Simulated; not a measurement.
# Ni4Sb4S4, a composed functional: a self-consistent calculation at fixed positions

Program: an electronic-structure code (development build), plane waves with its own PAW datasets. The cell is a known structure type with other elements put in, then strained and with its atoms displaced. It was generated, and needn't be a real material.

## Input

Lengths are in Å, energies in eV and positions fractional. Keys for the starting density, mixing and convergence are left out.

```yaml
crystal:
  lattice:
    - [5.839202, 0.017088, 0.047672]
    - [0.017088, 5.800255, 0.003352]
    - [0.047672, 0.003352, 5.688365]
  atoms:
    - { symbol: Ni, position: [0.997784, 0.985869, 0.987797] }
    - { symbol: Ni, position: [0.489379, 0.004578, 0.487799] }
    - { symbol: Ni, position: [0.49585, 0.506094, 0.997871] }
    - { symbol: Ni, position: [0.011487, 0.490626, 0.502909] }
    - { symbol: Sb, position: [0.619387, 0.635704, 0.607494] }
    - { symbol: Sb, position: [0.8929, 0.387816, 0.106465] }
    - { symbol: Sb, position: [0.115399, 0.874947, 0.389074] }
    - { symbol: Sb, position: [0.391052, 0.118581, 0.880879] }
    - { symbol: S, position: [0.3812, 0.388138, 0.378114] }
    - { symbol: S, position: [0.116404, 0.620989, 0.888902] }
    - { symbol: S, position: [0.892948, 0.113522, 0.622485] }
    - { symbol: S, position: [0.615535, 0.888304, 0.115914] }
kpoints:
  mp_grid: { grid: [3, 3, 3], shift: [0.5, 0.5, 0.5] }
magnetization:
  spin_polarized: false
scf:
  occupations: { method: fermi_dirac, width: 0.0435 }
  lower_state_search: "off"
hamiltonian:
  pseudopotentials: { kind: paw }
  xc: { exchange: { rpbe: 0.5, pbe: 0.5 }, correlation: lyp }
basis:
  ecutwfc: 420
```

## Result

- Free energy: -52928.6791 eV per cell, -4410.7233 eV per atom (its zero depends on the PAW datasets)
- Energy extrapolated to zero smearing: -52928.6573 eV per cell
- Valence electrons: 156
- k-points at the start of the run: 14
- Spin: not polarised

Electrons near each atom are the smooth valence density's integral over a sphere (radii in Å: Ni 1.38, Sb 1.40, S 1.32). The spheres may overlap, only waves up to 11 Å⁻¹ are summed, and the values aren't ionic charges.

| Atom | Electrons |
|---|---|
| Ni 1 | 18.11 |
| Ni 2 | 18.18 |
| Ni 3 | 18.06 |
| Ni 4 | 18.10 |
| Sb 5 | 13.36 |
| Sb 6 | 13.42 |
| Sb 7 | 13.44 |
| Sb 8 | 13.41 |
| S 9 | 5.55 |
| S 10 | 5.66 |
| S 11 | 5.60 |
| S 12 | 5.60 |

Long-wave Fourier components of the smooth valence density, as its integral over the cell times exp(-iG·r), in electrons:

| h k l | d, Å | Re | Im |
|---|---|---|---|
| 1 0 0 | 5.838 | 0.51 | -2.68 |
| 0 1 0 | 5.800 | 0.41 | 2.50 |
| 0 0 1 | 5.688 | -0.04 | 0.97 |
| 1 1 0 | 4.127 | -2.34 | -11.8 |
| 1 0 1 | 4.108 | -0.27 | -9.11 |
| 1 -1 0 | 4.103 | -0.66 | -12.3 |
| 0 1 1 | 4.063 | -0.63 | -11.6 |
| 0 1 -1 | 4.059 | -1.27 | -13.6 |
| 1 0 -1 | 4.041 | 0.88 | 13.2 |
| 1 1 1 | 3.360 | 36.9 | -3.86 |
| 1 -1 1 | 3.345 | 35.2 | 8.52 |
| 1 1 -1 | 3.321 | 36.3 | 7.86 |
| 1 -1 -1 | 3.311 | 35.3 | -10.2 |
| 2 0 0 | 2.919 | 60.3 | 0.59 |

This state isn't known to be the ground state.
